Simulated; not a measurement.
# C4O4, PBE: a self-consistent calculation at fixed positions

Program: an electronic-structure code (development build), plane waves with its own PAW datasets. The cell is strained, with displaced atoms. It was generated, and needn't be a real material.

## Input

Lengths are in Å, energies in eV and positions fractional. Keys for the starting density, mixing and convergence are left out.

```yaml
crystal:
  lattice:
    - [5.64021402, 0.01168822, -0.00764311]
    - [0.01168822, 5.62393792, 0.01008891]
    - [-0.00764311, 0.01008891, 5.63656718]
  atoms:
    - { symbol: C, position: [0.96195393, 0.96750189, 0.95758746] }
    - { symbol: C, position: [0.54000569, 0.03569748, 0.46501424] }
    - { symbol: C, position: [0.46515252, 0.55222329, 0.03067815] }
    - { symbol: C, position: [0.0490162, 0.4617171, 0.54622731] }
    - { symbol: O, position: [0.06991286, 0.07441095, 0.06887011] }
    - { symbol: O, position: [0.43958445, 0.91620659, 0.56406242] }
    - { symbol: O, position: [0.55867806, 0.43573004, 0.94027784] }
    - { symbol: O, position: [0.92884672, 0.56381068, 0.43757328] }
kpoints:
  mp_grid: { grid: [3, 3, 3], shift: [0.5, 0.5, 0.5] }
magnetization:
  spin_polarized: false
scf:
  occupations: { method: fermi_dirac, width: 0.0586 }
  lower_state_search: "off"
hamiltonian:
  pseudopotentials: { kind: paw }
  xc: pbe
basis:
  ecutwfc: 420
```

## Result

- Free energy: -3263.4044 eV per cell, -407.9256 eV per atom (its zero depends on the PAW datasets)
- Energy extrapolated to zero smearing: -3263.4044 eV per cell
- Valence electrons: 40
- k-points at the start of the run: 14
- Spin: not polarised

Electrons near each atom are the smooth valence density's integral over a sphere (radii in Å: C 1.06, O 0.95). The spheres may overlap, only waves up to 11 Å⁻¹ are summed, and the values aren't ionic charges.

| Atom | Electrons |
|---|---|
| C 1 | 5.15 |
| C 2 | 5.28 |
| C 3 | 5.65 |
| C 4 | 5.07 |
| O 5 | 6.14 |
| O 6 | 6.18 |
| O 7 | 6.32 |
| O 8 | 6.11 |

Long-wave Fourier components of the smooth valence density, as its integral over the cell times exp(-iG·r), in electrons:

| h k l | d, Å | Re | Im |
|---|---|---|---|
| 1 0 0 | 5.640 | -0.42 | -0.14 |
| 0 0 1 | 5.636 | 0.03 | 0.21 |
| 0 1 0 | 5.624 | -0.33 | 0.50 |
| 1 0 -1 | 3.992 | -0.22 | 3.94 |
| 1 1 0 | 3.991 | 0.08 | -5.34 |
| 0 1 1 | 3.988 | -0.37 | -5.30 |
| 1 0 1 | 3.982 | 0.00 | -4.73 |
| 1 -1 0 | 3.974 | 0.33 | -3.05 |
| 0 1 -1 | 3.974 | 0.39 | -4.81 |
| 1 1 1 | 3.258 | 21.8 | 0.76 |
| 1 1 -1 | 3.256 | 22.6 | -1.05 |
| 1 -1 -1 | 3.255 | 23.0 | 0.81 |
| 1 -1 1 | 3.241 | 22.0 | -1.21 |
| 2 0 0 | 2.820 | 18.3 | -0.24 |

This state isn't known to be the ground state.
